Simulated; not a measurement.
# Tl4I4S4, r2SCAN with spin-orbit coupling: a self-consistent calculation at fixed positions

Program: an electronic-structure code (development build), plane waves with its own PAW datasets. The cell is a known structure type with other elements put in, then strained and with its atoms displaced. It was generated, and needn't be a real material.

## Input

Lengths are in Å, energies in eV and positions fractional. Keys for the starting density, mixing and convergence are left out.

```yaml
crystal:
  lattice:
    - [8.562411, 0.037632, -0.02566]
    - [0.045149, 10.02423, -0.060188]
    - [-0.012557, -0.02455, 4.218624]
  atoms:
    - { symbol: Tl, position: [0.135247, 0.134326, 0.226577] }
    - { symbol: Tl, position: [0.861243, 0.875392, 0.73195] }
    - { symbol: Tl, position: [0.607308, 0.375427, 0.282356] }
    - { symbol: Tl, position: [0.397912, 0.650425, 0.768575] }
    - { symbol: I, position: [0.479373, 0.824218, 0.234231] }
    - { symbol: I, position: [0.493644, 0.173964, 0.757391] }
    - { symbol: I, position: [0.98298, 0.689626, 0.270426] }
    - { symbol: I, position: [0.024233, 0.320066, 0.743421] }
    - { symbol: S, position: [0.822965, 0.072051, 0.231306] }
    - { symbol: S, position: [0.165078, 0.951269, 0.736799] }
    - { symbol: S, position: [0.344961, 0.457735, 0.301245] }
    - { symbol: S, position: [0.668513, 0.524448, 0.766274] }
kpoints:
  mp_grid: { grid: [2, 2, 4], shift: [0.5, 0.0, 0.5] }
magnetization:
  noncollinear: true
  spin_orbit: true
scf:
  occupations: { method: cold, width: 0.0115 }
hamiltonian:
  pseudopotentials: { kind: paw_fr }
  xc: r2scan
basis:
  ecutwfc: 500
```

## Result

- Free energy: -79387.8583 eV per cell, -6615.6549 eV per atom (its zero depends on the PAW datasets)
- Energy extrapolated to zero smearing: -79387.8583 eV per cell
- Valence electrons: 144
- k-points at the start of the run: 8
- Spin: spinor wavefunctions, with every site's spin moment under 0.01 μB

Electrons near each atom are the smooth valence density's integral over a sphere (radii in Å: Tl 1.40, I 1.40, S 1.32). The spheres may overlap, only waves up to 11 Å⁻¹ are summed, and the values aren't ionic charges.

| Atom | Electrons |
|---|---|
| Tl 1 | 11.14 |
| Tl 2 | 11.15 |
| Tl 3 | 11.29 |
| Tl 4 | 11.22 |
| I 5 | 15.10 |
| I 6 | 15.06 |
| I 7 | 15.04 |
| I 8 | 15.04 |
| S 9 | 5.07 |
| S 10 | 5.14 |
| S 11 | 5.24 |
| S 12 | 5.24 |

Long-wave Fourier components of the smooth valence density, as its integral over the cell times exp(-iG·r), in electrons:

| h k l | d, Å | Re | Im |
|---|---|---|---|
| 0 1 0 | 10.023 | 2.22 | -0.19 |
| 1 0 0 | 8.562 | -3.93 | -2.46 |
| 1 1 0 | 6.539 | 2.79 | -2.51 |
| 1 -1 0 | 6.482 | 8.29 | -0.87 |
| 0 2 0 | 5.012 | -24.4 | 1.44 |
| 1 2 0 | 4.342 | -15.6 | 4.25 |
| 1 -2 0 | 4.309 | 11.9 | 3.77 |
| 2 0 0 | 4.281 | 43.8 | 2.99 |
| 0 0 1 | 4.218 | -1.48 | 0.60 |
| 2 1 0 | 3.950 | -32.9 | 4.40 |
| 2 -1 0 | 3.925 | 25.6 | 2.06 |
| 0 1 -1 | 3.905 | -11.3 | -0.69 |
| 0 1 1 | 3.872 | 17.8 | 0.84 |
| 1 0 -1 | 3.793 | -2.37 | -1.55 |

This state isn't known to be the ground state.
